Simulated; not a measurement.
# EuN, PBE +U: a self-consistent calculation at fixed positions

Program: an electronic-structure code (development build), plane waves with its own PAW datasets. The cell is a known structure type with other elements put in, at an estimated volume. It was generated, and needn't be a real material.

## Input

Lengths are in Å, energies in eV and positions fractional. Keys for the starting density, mixing and convergence are left out.

```yaml
crystal:
  lattice:
    - [0.0, 2.49885837, 2.49885837]
    - [2.49885837, 0.0, 2.49885837]
    - [2.49885837, 2.49885837, 0.0]
  atoms:
    - { symbol: Eu, position: [0.0, 0.0, 0.0], spin: 6.0 }
    - { symbol: "N", position: [0.5, 0.5, 0.5] }
kpoints:
  mp_grid: { grid: [6, 6, 6], shift: [0.0, 0.0, 0.0] }
magnetization:
  spin_polarized: true
scf:
  occupations: { method: fermi_dirac }
hamiltonian:
  pseudopotentials: { kind: paw }
  xc: pbe
  hubbard:
    projectors: all-electron-ortho-atomic
    sites: [{ species: Eu, l: f, u_eff: 6.26 }]
basis:
  ecutwfc: 420
```

## Result

- Free energy: -9151.3977 eV per cell, -4575.6989 eV per atom (its zero depends on the PAW datasets)
- Energy extrapolated to zero smearing: -9151.3943 eV per cell
- Valence electrons: 22
- k-points at the start of the run: 112 (the crystal's symmetry wasn't imposed)
- Spin: collinear
- Total spin moment of the cell: about 6.0 μB

Electrons near each atom are the smooth valence density's integral over a sphere (radii in Å: Eu 1.40, N 1.02). The spheres may overlap, only waves up to 11 Å⁻¹ are summed, and the values aren't ionic charges. The spin moments are the program's own, from other spheres that don't overlap.

| Atom | Electrons | Spin moment, μB |
|---|---|---|
| Eu 1 | 14.77 | 5.95 |
| N 2 | 4.80 | -0.17 |

Eigenvalues of the Hubbard occupation matrices (spin up; spin down):

- Eu 1 4f: 0.05 1.00 1.00 1.00 1.00 1.00 1.00; 0.00 0.00 0.00 0.00 0.01 0.01 0.01

Long-wave Fourier components of the smooth valence density, as its integral over the cell times exp(-iG·r), in electrons:

| h k l | d, Å | Re | Im |
|---|---|---|---|
| 0 0 1 | 2.885 | 5.81 | 0.00 |
| 0 1 0 | 2.885 | 5.80 | 0.00 |
| 1 0 0 | 2.885 | 5.81 | 0.00 |
| 1 1 1 | 2.885 | 5.81 | 0.00 |
| 0 1 1 | 2.499 | 10.8 | 0.00 |
| 1 0 1 | 2.499 | 10.8 | 0.00 |
| 1 1 0 | 2.499 | 10.8 | 0.00 |
| 1 2 1 | 1.767 | 6.15 | 0.00 |
| 2 1 1 | 1.767 | 6.13 | 0.00 |
| 0 1 -1 | 1.767 | 6.15 | 0.00 |
| 1 0 -1 | 1.767 | 6.13 | 0.00 |
| 1 1 2 | 1.767 | 6.13 | 0.00 |
| 1 -1 0 | 1.767 | 6.15 | 0.00 |
| 0 1 2 | 1.507 | 2.19 | 0.00 |

This state isn't known to be the ground state.
